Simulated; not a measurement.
# Ru4Ge4Lu4, r2SCAN: a self-consistent calculation at fixed positions

Program: an electronic-structure code (development build), plane waves with its own PAW datasets. The cell is strained, with displaced atoms. It was generated, and needn't be a real material.

## Input

Lengths are in Å, energies in eV and positions fractional. Keys for the starting density, mixing and convergence are left out.

```yaml
crystal:
  lattice:
    - [6.75697, 0.032739, 0.00998]
    - [0.020293, 4.170947, 0.007455]
    - [0.01061, 0.012786, 7.168178]
  atoms:
    - { symbol: Ru, position: [0.174615, 0.233761, 0.585152] }
    - { symbol: Ru, position: [0.35601, 0.689073, 0.043791] }
    - { symbol: Ru, position: [0.633836, 0.316249, 0.930719] }
    - { symbol: Ru, position: [0.87228, 0.672814, 0.421653] }
    - { symbol: Ge, position: [0.815237, 0.239483, 0.603987] }
    - { symbol: Ge, position: [0.669062, 0.714767, 0.088906] }
    - { symbol: Ge, position: [0.32329, 0.296237, 0.872496] }
    - { symbol: Ge, position: [0.202977, 0.763983, 0.406977] }
    - { symbol: Lu, position: [0.47735, 0.255252, 0.333199] }
    - { symbol: Lu, position: [0.005801, 0.720985, 0.79022] }
    - { symbol: Lu, position: [0.009837, 0.278366, 0.160091] }
    - { symbol: Lu, position: [0.554361, 0.772507, 0.689176] }
kpoints:
  mp_grid: { grid: [3, 4, 3], shift: [0.0, 0.0, 0.0] }
magnetization:
  spin_polarized: false
scf:
  occupations: { method: fermi_dirac, width: 0.0454 }
  lower_state_search: "off"
hamiltonian:
  pseudopotentials: { kind: paw }
  xc: r2scan
basis:
  ecutwfc: 500
```

## Result

- Free energy: -99751.3543 eV per cell, -8312.6129 eV per atom (its zero depends on the PAW datasets)
- Energy extrapolated to zero smearing: -99751.3337 eV per cell
- Valence electrons: 220
- k-points at the start of the run: 19
- Spin: not polarised

Electrons near each atom are the smooth valence density's integral over a sphere (radii in Å: Ru 1.40, Ge 1.40, Lu 1.40). The spheres may overlap, only waves up to 11 Å⁻¹ are summed, and the values aren't ionic charges.

| Atom | Electrons |
|---|---|
| Ru 1 | 15.66 |
| Ru 2 | 15.94 |
| Ru 3 | 16.10 |
| Ru 4 | 15.56 |
| Ge 5 | 13.67 |
| Ge 6 | 14.27 |
| Ge 7 | 14.41 |
| Ge 8 | 13.63 |
| Lu 9 | 23.01 |
| Lu 10 | 23.14 |
| Lu 11 | 22.97 |
| Lu 12 | 23.18 |

Long-wave Fourier components of the smooth valence density, as its integral over the cell times exp(-iG·r), in electrons:

| h k l | d, Å | Re | Im |
|---|---|---|---|
| 0 0 1 | 7.168 | -1.24 | 10.2 |
| 1 0 0 | 6.757 | -3.56 | -1.69 |
| 1 0 1 | 4.924 | -15.6 | 0.63 |
| 1 0 -1 | 4.910 | -3.97 | 1.06 |
| 0 1 0 | 4.171 | -23.2 | -1.16 |
| 0 1 1 | 3.611 | -38.2 | 3.85 |
| 0 1 -1 | 3.599 | 11.3 | -3.79 |
| 0 0 2 | 3.584 | -8.11 | -1.88 |
| 1 1 0 | 3.565 | -12.0 | -1.49 |
| 1 -1 0 | 3.534 | 5.83 | -4.71 |
| 2 0 0 | 3.378 | 30.5 | -7.02 |
| 1 1 1 | 3.198 | 3.77 | -9.54 |
| 1 1 -1 | 3.186 | 13.4 | -1.11 |
| 1 -1 -1 | 3.171 | 7.12 | 10.2 |

This state isn't known to be the ground state.
